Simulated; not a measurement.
# C2Hf2, r2SCAN +U: a self-consistent calculation at fixed positions

Program: an electronic-structure code (development build), plane waves with its own PAW datasets. The cell is strained, with displaced atoms. It was generated, and needn't be a real material.

## Input

Lengths are in Å, energies in eV and positions fractional. Keys for the starting density, mixing and convergence are left out.

```yaml
crystal:
  lattice:
    - [-2.258769, 0.063213, 2.282734]
    - [2.300852, 0.034711, 2.324817]
    - [-0.028502, 4.55943, 0.097925]
  atoms:
    - { symbol: C, position: [0.021135, 0.004737, 0.994611] }
    - { symbol: C, position: [0.511027, 0.497103, 0.502168] }
    - { symbol: Hf, position: [0.019712, 0.02357, 0.478953] }
    - { symbol: Hf, position: [0.47959, 0.498888, 0.993553] }
kpoints:
  mp_grid: { grid: [6, 6, 4], shift: [0.5, 0.0, 0.5] }
magnetization:
  spin_polarized: false
scf:
  occupations: { method: methfessel_paxton, width: 0.0275 }
  lower_state_search: "off"
hamiltonian:
  pseudopotentials: { kind: paw }
  xc: r2scan
  hubbard:
    projectors: all-electron-ortho-atomic
    sites: [{ species: Hf, l: d, u_eff: 6.85 }]
basis:
  ecutwfc: 500
```

## Result

- Free energy: -31960.2661 eV per cell, -7990.0665 eV per atom (its zero depends on the PAW datasets)
- Energy extrapolated to zero smearing: -31960.2661 eV per cell
- Valence electrons: 60
- k-points at the start of the run: 72
- Spin: not polarised

Electrons near each atom are the smooth valence density's integral over a sphere (radii in Å: C 1.06, Hf 1.40). The spheres may overlap, only waves up to 11 Å⁻¹ are summed, and the values aren't ionic charges.

| Atom | Electrons |
|---|---|
| C 1 | 4.18 |
| C 2 | 4.16 |
| Hf 3 | 24.29 |
| Hf 4 | 24.31 |

Eigenvalues of the Hubbard occupation matrices (for one spin):

- Hf 3 5d: 0.18 0.18 0.18 0.36 0.37
- Hf 4 5d: 0.18 0.18 0.18 0.36 0.37

Long-wave Fourier components of the smooth valence density, as its integral over the cell times exp(-iG·r), in electrons:

| h k l | d, Å | Re | Im |
|---|---|---|---|
| 0 0 1 | 4.556 | 0.17 | -1.79 |
| 0 1 0 | 3.270 | -0.20 | -2.98 |
| 1 0 0 | 3.209 | -0.01 | -4.76 |
| 0 1 1 | 2.684 | -27.6 | -0.49 |
| 1 0 1 | 2.673 | -27.3 | -3.26 |
| 0 1 -1 | 2.631 | -26.6 | 4.85 |
| 1 0 -1 | 2.577 | -26.3 | 2.11 |
| 1 1 0 | 2.302 | 31.2 | -2.28 |
| 1 -1 0 | 2.279 | 31.4 | 1.66 |
| 0 0 2 | 2.278 | 30.9 | 4.82 |
| 1 1 1 | 2.091 | -0.08 | 3.87 |
| 1 -1 1 | 2.049 | -0.01 | 0.09 |
| 1 -1 -1 | 2.028 | 0.03 | 2.24 |
| 1 1 -1 | 2.020 | 0.91 | 5.76 |

This state isn't known to be the ground state.
